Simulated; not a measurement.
# Sn2Zr2Se12, r2SCAN: a self-consistent calculation at fixed positions

Program: an electronic-structure code (development build), plane waves with its own PAW datasets. The cell is a known structure type with other elements put in, then strained and with its atoms displaced. It was generated, and needn't be a real material.

## Input

Lengths are in Å, energies in eV and positions fractional. Keys for the starting density, mixing and convergence are left out.

```yaml
crystal:
  lattice:
    - [8.117573, -0.020189, -0.041673]
    - [-0.016032, 6.382313, 0.024888]
    - [-3.564843, 0.038993, 7.812311]
  atoms:
    - { symbol: Sn, position: [0.732527, 0.027215, 0.249424] }
    - { symbol: Sn, position: [0.27333, 0.979869, 0.752478] }
    - { symbol: Zr, position: [0.761772, 0.461021, 0.763198] }
    - { symbol: Zr, position: [0.271055, 0.523039, 0.265373] }
    - { symbol: Se, position: [0.655412, 0.214876, 0.904016] }
    - { symbol: Se, position: [0.809683, 0.18425, 0.574157] }
    - { symbol: Se, position: [0.333183, 0.769064, 0.073274] }
    - { symbol: Se, position: [0.167857, 0.785473, 0.428634] }
    - { symbol: Se, position: [0.935164, 0.66751, 0.043154] }
    - { symbol: Se, position: [0.583257, 0.730187, 0.457001] }
    - { symbol: Se, position: [0.052352, 0.339385, 0.936921] }
    - { symbol: Se, position: [0.404105, 0.297789, 0.506143] }
    - { symbol: Se, position: [0.501263, 0.661338, 0.796576] }
    - { symbol: Se, position: [0.986436, 0.694831, 0.687337] }
    - { symbol: Se, position: [0.494113, 0.347278, 0.192706] }
    - { symbol: Se, position: [0.004328, 0.314285, 0.307889] }
kpoints:
  mp_grid: { grid: [3, 3, 3], shift: [0.0, 0.0, 0.0] }
magnetization:
  spin_polarized: false
scf:
  occupations: { method: fermi_dirac }
  lower_state_search: "off"
hamiltonian:
  pseudopotentials: { kind: paw }
  xc: r2scan
basis:
  ecutwfc: 500
```

## Result

- Free energy: -86204.9026 eV per cell, -5387.8064 eV per atom (its zero depends on the PAW datasets)
- Energy extrapolated to zero smearing: -86204.6907 eV per cell
- Valence electrons: 244
- k-points at the start of the run: 14
- Spin: not polarised

Electrons near each atom are the smooth valence density's integral over a sphere (radii in Å: Sn 1.40, Zr 1.40, Se 1.40). The spheres may overlap, only waves up to 11 Å⁻¹ are summed, and the values aren't ionic charges.

| Atom | Electrons |
|---|---|
| Sn 1 | 12.03 |
| Sn 2 | 12.02 |
| Zr 3 | 10.57 |
| Zr 4 | 10.50 |
| Se 5 | 15.09 |
| Se 6 | 14.95 |
| Se 7 | 14.99 |
| Se 8 | 14.96 |
| Se 9 | 14.98 |
| Se 10 | 14.87 |
| Se 11 | 15.10 |
| Se 12 | 15.04 |
| Se 13 | 14.96 |
| Se 14 | 14.85 |
| Se 15 | 15.03 |
| Se 16 | 14.86 |

Long-wave Fourier components of the smooth valence density, as its integral over the cell times exp(-iG·r), in electrons:

| h k l | d, Å | Re | Im |
|---|---|---|---|
| 0 0 1 | 7.794 | -3.70 | 0.60 |
| 1 0 0 | 7.368 | -4.27 | 0.99 |
| 1 0 -1 | 7.025 | 22.1 | -2.03 |
| 0 1 0 | 6.382 | -29.4 | 1.18 |
| 0 1 1 | 4.957 | -20.2 | 2.54 |
| 0 1 -1 | 4.919 | -3.77 | -3.09 |
| 1 -1 0 | 4.827 | -32.4 | 3.55 |
| 1 1 0 | 4.821 | 23.5 | 5.80 |
| 1 -1 -1 | 4.743 | -50.5 | 1.85 |
| 1 1 -1 | 4.705 | -39.4 | -4.48 |
| 1 0 1 | 4.494 | -9.76 | 4.52 |
| 1 0 -2 | 4.263 | 1.24 | -1.40 |
| 2 0 -1 | 4.052 | 10.9 | 3.53 |
| 0 0 2 | 3.897 | -2.47 | 10.6 |

This state isn't known to be the ground state.
